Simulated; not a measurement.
# Rb2Ce2Se4, PBE +U: a self-consistent calculation at fixed positions

Program: an electronic-structure code (development build), plane waves with its own PAW datasets. The cell is a known structure type with other elements put in, at an estimated volume. It was generated, and needn't be a real material.

## Input

Lengths are in Å, energies in eV and positions fractional. Keys for the starting density, mixing and convergence are left out.

```yaml
crystal:
  lattice:
    - [0.0, 7.02272896, 0.0]
    - [4.05457488, 0.0, 0.0]
    - [0.0, -2.34090634, 7.99502598]
  atoms:
    - { symbol: Rb, position: [0.0, 0.0, 0.0] }
    - { symbol: Rb, position: [0.5, 0.5, 0.0] }
    - { symbol: Ce, position: [0.0, 0.5, 0.5], spin: 1.0 }
    - { symbol: Ce, position: [0.5, 0.0, 0.5], spin: -1.0 }
    - { symbol: Se, position: [0.22811, 0.0, 0.68433] }
    - { symbol: Se, position: [0.72811, 0.5, 0.68433] }
    - { symbol: Se, position: [0.27189, 0.5, 0.31567] }
    - { symbol: Se, position: [0.77189, 0.0, 0.31567] }
kpoints:
  mp_grid: { grid: [3, 5, 3], shift: [0.0, 0.0, 0.5] }
magnetization:
  spin_polarized: true
scf:
  occupations: { method: fermi_dirac, width: 0.0411 }
hamiltonian:
  pseudopotentials: { kind: paw }
  xc: pbe
  hubbard:
    projectors: all-electron-ortho-atomic
    sites: [{ species: Ce, l: f, u_eff: 4.62 }]
basis:
  ecutwfc: 420
```

## Result

- Free energy: -41572.3354 eV per cell, -5196.5419 eV per atom (its zero depends on the PAW datasets)
- Energy extrapolated to zero smearing: -41572.3354 eV per cell
- Valence electrons: 106
- k-points at the start of the run: 15
- Spin: collinear
- Total spin moment of the cell: about 0.0 μB

Electrons near each atom are the smooth valence density's integral over a sphere (radii in Å: Rb 1.40, Ce 1.40, Se 1.40). The spheres may overlap, only waves up to 11 Å⁻¹ are summed, and the values aren't ionic charges. The spin moments are the program's own, from other spheres that don't overlap.

| Atom | Electrons | Spin moment, μB |
|---|---|---|
| Rb 1 | 7.48 | 0.00 |
| Rb 2 | 7.48 | 0.00 |
| Ce 3 | 9.49 | 0.96 |
| Ce 4 | 9.49 | -0.96 |
| Se 5 | 15.28 | 0.00 |
| Se 6 | 15.28 | 0.00 |
| Se 7 | 15.28 | 0.00 |
| Se 8 | 15.28 | 0.00 |

Long-wave Fourier components of the smooth valence density, as its integral over the cell times exp(-iG·r), in electrons:

| h k l | d, Å | Re | Im |
|---|---|---|---|
| 0 0 1 | 7.995 | -29.2 | 0.00 |
| 0 0 2 | 3.998 | -10.4 | 0.00 |
| 1 1 0 | 3.474 | 5.08 | 0.00 |
| 1 -1 0 | 3.474 | 5.08 | 0.00 |
| 2 0 -1 | 3.474 | 5.08 | 0.00 |
| 2 0 0 | 3.370 | -24.7 | 0.00 |
| 1 1 -1 | 3.370 | -24.7 | 0.00 |
| 1 -1 -1 | 3.370 | -24.7 | 0.00 |
| 1 1 1 | 3.030 | 55.5 | 0.00 |
| 1 -1 1 | 3.030 | 55.5 | 0.00 |
| 2 0 -2 | 3.030 | 55.5 | 0.00 |
| 2 0 1 | 2.833 | 26.1 | 0.00 |
| 1 1 -2 | 2.833 | 26.1 | 0.00 |
| 1 -1 -2 | 2.833 | 26.1 | 0.00 |

This state isn't known to be the ground state. An open f shell has many self-consistent states, and a run often ends in a higher one.
